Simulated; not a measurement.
# HfCa, PBE: a self-consistent calculation at fixed positions

Program: an electronic-structure code (development build), plane waves with its own PAW datasets. The system is an isolated atom, molecule or cluster in a periodic box.

## Input

Lengths are in Å, energies in eV and positions fractional. Keys for the starting density, mixing and convergence are left out.

```yaml
crystal:
  lattice:
    - [11.040082, 0.0, 0.0]
    - [0.0, 11.040082, 0.0]
    - [0.0, 0.0, 11.040082]
  atoms:
    - { symbol: Hf, position: [0.5, 0.5, 0.333413703], spin: 1.0 }
    - { symbol: Ca, position: [0.5, 0.5, 0.666586297], spin: 1.0 }
kpoints:
  mp_grid: { grid: [1, 1, 1], shift: [0.0, 0.0, 0.0] }
magnetization:
  spin_polarized: true
scf:
  occupations: { method: gaussian, width: 0.0785 }
hamiltonian:
  pseudopotentials: { kind: paw }
  xc: pbe
basis:
  ecutwfc: 420
```

## Result

- Free energy: -17530.4271 eV per cell, -8765.2135 eV per atom (its zero depends on the PAW datasets)
- Energy extrapolated to zero smearing: -17530.4271 eV per cell
- Valence electrons: 36
- k-points at the start of the run: 1 (the crystal's symmetry wasn't imposed)
- Spin: collinear
- Total spin moment of the cell: about 2.0 μB

Electrons near each atom are the smooth valence density's integral over a sphere (radii in Å: Hf 1.40, Ca 1.40). The spheres may overlap, only waves up to 11 Å⁻¹ are summed, and the values aren't ionic charges. The spin moments are the program's own, from other spheres that don't overlap.

| Atom | Electrons | Spin moment, μB |
|---|---|---|
| Hf 1 | 23.67 | 1.51 |
| Ca 2 | 8.24 | 0.04 |

Long-wave Fourier components of the smooth valence density, as its integral over the cell times exp(-iG·r), in electrons:

| h k l | d, Å | Re | Im |
|---|---|---|---|
| 0 0 1 | 11.040 | -17.3 | -13.6 |
| 0 1 0 | 11.040 | -34.3 | 0.00 |
| 1 0 0 | 11.040 | -34.3 | 0.00 |
| 0 1 1 | 7.806 | 16.5 | 13.3 |
| 0 1 -1 | 7.806 | 16.5 | -13.3 |
| 1 0 1 | 7.806 | 16.5 | 13.3 |
| 1 0 -1 | 7.806 | 16.5 | -13.3 |
| 1 1 0 | 7.806 | 32.9 | 0.01 |
| 1 -1 0 | 7.806 | 32.9 | -0.01 |
| 1 1 1 | 6.374 | -15.9 | -13.0 |
| 1 1 -1 | 6.374 | -15.9 | 13.0 |
| 1 -1 1 | 6.374 | -15.9 | -13.0 |
| 1 -1 -1 | 6.374 | -15.9 | 13.0 |
| 0 0 2 | 5.520 | -14.9 | 12.7 |

This state isn't known to be the ground state.
